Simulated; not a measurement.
# S6P2Tl2, PBE: a self-consistent calculation at fixed positions

Program: an electronic-structure code (development build), plane waves with its own PAW datasets. The cell is a slab in vacuum. It was generated, and needn't be a real material.

## Input

Lengths are in Å, energies in eV and positions fractional. Keys for the starting density, mixing and convergence are left out.

```yaml
crystal:
  lattice:
    - [6.85339, 0.0, 0.0]
    - [-3.298083, -5.913593, 0.0]
    - [0.0, 0.0, 16.644025]
  atoms:
    - { symbol: S, position: [0.175199, 0.799335, 0.294501] }
    - { symbol: S, position: [0.691071, 0.578651, 0.071655] }
    - { symbol: P, position: [0.305772, 0.414437, 0.051583] }
    - { symbol: P, position: [0.54249, 0.980294, 0.301109] }
    - { symbol: Tl, position: [0.718324, 0.110528, 0.085947] }
    - { symbol: Tl, position: [0.155402, 0.311339, 0.286981] }
    - { symbol: S, position: [0.162672, 0.567924, 0.102279] }
    - { symbol: S, position: [0.168792, 0.085732, 0.096365] }
    - { symbol: S, position: [0.679736, 0.822527, 0.264733] }
    - { symbol: S, position: [0.676319, 0.31356, 0.265038] }
kpoints:
  mp_grid: { grid: [3, 3, 1], shift: [0.5, 0.0, 0.0] }
magnetization:
  spin_polarized: false
scf:
  occupations: { method: fermi_dirac }
  lower_state_search: "off"
hamiltonian:
  pseudopotentials: { kind: paw }
  xc: pbe
basis:
  ecutwfc: 420
```

## Result

- Free energy: -29811.6434 eV per cell, -2981.1643 eV per atom (its zero depends on the PAW datasets)
- Energy extrapolated to zero smearing: -29811.5586 eV per cell
- Valence electrons: 72
- k-points at the start of the run: 5
- Spin: not polarised

Electrons near each atom are the smooth valence density's integral over a sphere (radii in Å: S 1.32, P 1.39, Tl 1.40). The spheres may overlap, only waves up to 11 Å⁻¹ are summed, and the values aren't ionic charges.

| Atom | Electrons |
|---|---|
| S 1 | 5.15 |
| S 2 | 5.04 |
| P 3 | 4.96 |
| P 4 | 5.30 |
| Tl 5 | 11.12 |
| Tl 6 | 11.10 |
| S 7 | 5.42 |
| S 8 | 5.25 |
| S 9 | 5.56 |
| S 10 | 5.28 |

Long-wave Fourier components of the smooth valence density, as its integral over the cell times exp(-iG·r), in electrons:

| h k l | d, Å | Re | Im |
|---|---|---|---|
| 0 0 1 | 16.644 | 23.1 | -51.6 |
| 0 0 2 | 8.322 | -13.4 | -14.7 |
| 1 0 0 | 5.986 | 0.10 | -0.36 |
| 0 1 0 | 5.914 | 1.91 | -11.8 |
| 1 -1 0 | 5.874 | -2.61 | 12.9 |
| 1 0 1 | 5.632 | -2.97 | 4.17 |
| 1 0 -1 | 5.632 | 0.72 | 5.98 |
| 0 1 1 | 5.572 | -8.56 | -7.31 |
| 0 1 -1 | 5.572 | 7.63 | -2.76 |
| 0 0 3 | 5.548 | 15.6 | -4.75 |
| 1 -1 1 | 5.539 | 9.44 | 6.26 |
| 1 -1 -1 | 5.539 | -9.78 | 1.04 |
| 1 0 2 | 4.859 | 4.80 | 5.06 |
| 1 0 -2 | 4.859 | -8.14 | 4.04 |

This state isn't known to be the ground state.
